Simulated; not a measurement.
# Pd3Pr3In3, PBE: a self-consistent calculation at fixed positions

Program: an electronic-structure code (development build), plane waves with its own PAW datasets. The cell is a known structure type with other elements put in, then strained and with its atoms displaced. It was generated, and needn't be a real material.

## Input

Lengths are in Å, energies in eV and positions fractional. Keys for the starting density, mixing and convergence are left out.

```yaml
crystal:
  lattice:
    - [7.774136, -0.021974, -0.055104]
    - [-3.906098, 6.584824, -0.004132]
    - [-0.030021, -0.019932, 4.178627]
  atoms:
    - { symbol: Pd, position: [0.3259, 0.649898, 0.987747] }
    - { symbol: Pd, position: [0.664548, 0.337587, 0.000954] }
    - { symbol: Pd, position: [0.954906, 0.99055, 0.551398] }
    - { symbol: Pr, position: [0.581682, 0.999437, 0.567291] }
    - { symbol: Pr, position: [0.424163, 0.462873, 0.495665] }
    - { symbol: Pr, position: [0.976357, 0.598775, 0.513913] }
    - { symbol: In, position: [0.266774, 0.014946, 0.973008] }
    - { symbol: In, position: [0.74831, 0.733784, 0.910168] }
    - { symbol: In, position: [0.984667, 0.225777, 0.930267] }
kpoints:
  mp_grid: { grid: [3, 3, 4], shift: [0.5, 0.0, 0.0] }
magnetization:
  spin_polarized: false
scf:
  occupations: { method: fermi_dirac }
  lower_state_search: "off"
hamiltonian:
  pseudopotentials: { kind: paw }
  xc: pbe
basis:
  ecutwfc: 420
```

## Result

- Free energy: -58518.2375 eV per cell, -6502.0264 eV per atom (its zero depends on the PAW datasets)
- Energy extrapolated to zero smearing: -58517.5602 eV per cell
- Valence electrons: 132
- k-points at the start of the run: 19
- Spin: not polarised

Electrons near each atom are the smooth valence density's integral over a sphere (radii in Å: Pd 1.40, Pr 1.40, In 1.40). The spheres may overlap, only waves up to 11 Å⁻¹ are summed, and the values aren't ionic charges.

| Atom | Electrons |
|---|---|
| Pd 1 | 17.31 |
| Pd 2 | 17.31 |
| Pd 3 | 17.61 |
| Pr 4 | 10.47 |
| Pr 5 | 10.47 |
| Pr 6 | 10.42 |
| In 7 | 11.49 |
| In 8 | 11.83 |
| In 9 | 11.69 |

Long-wave Fourier components of the smooth valence density, as the integral over the cell of the density times exp(-iG·r), in electrons:

| h k l | d, Å | Re | Im |
|---|---|---|---|
| 1 -1 0 | 6.708 | 6.34 | 3.16 |
| 1 0 0 | 6.674 | 1.64 | 7.22 |
| 0 1 0 | 6.574 | 1.72 | 3.02 |
| 0 0 1 | 4.178 | 17.7 | 20.3 |
| 2 -1 0 | 3.887 | 24.4 | 9.18 |
| 1 -2 0 | 3.827 | 18.1 | -4.29 |
| 1 1 0 | 3.808 | 23.9 | -0.43 |
| 1 0 -1 | 3.569 | -7.76 | -10.6 |
| 1 -1 -1 | 3.558 | -8.23 | -9.43 |
| 0 1 -1 | 3.542 | -9.71 | -12.7 |
| 1 -1 1 | 3.535 | -17.4 | 1.34 |
| 1 0 1 | 3.514 | -18.3 | 0.12 |
| 0 1 1 | 3.511 | -14.5 | 2.62 |
| 2 -2 0 | 3.354 | -2.56 | 9.35 |

This state isn't known to be the ground state. Spin polarisation was switched off, and a magnetic state may lie much lower.
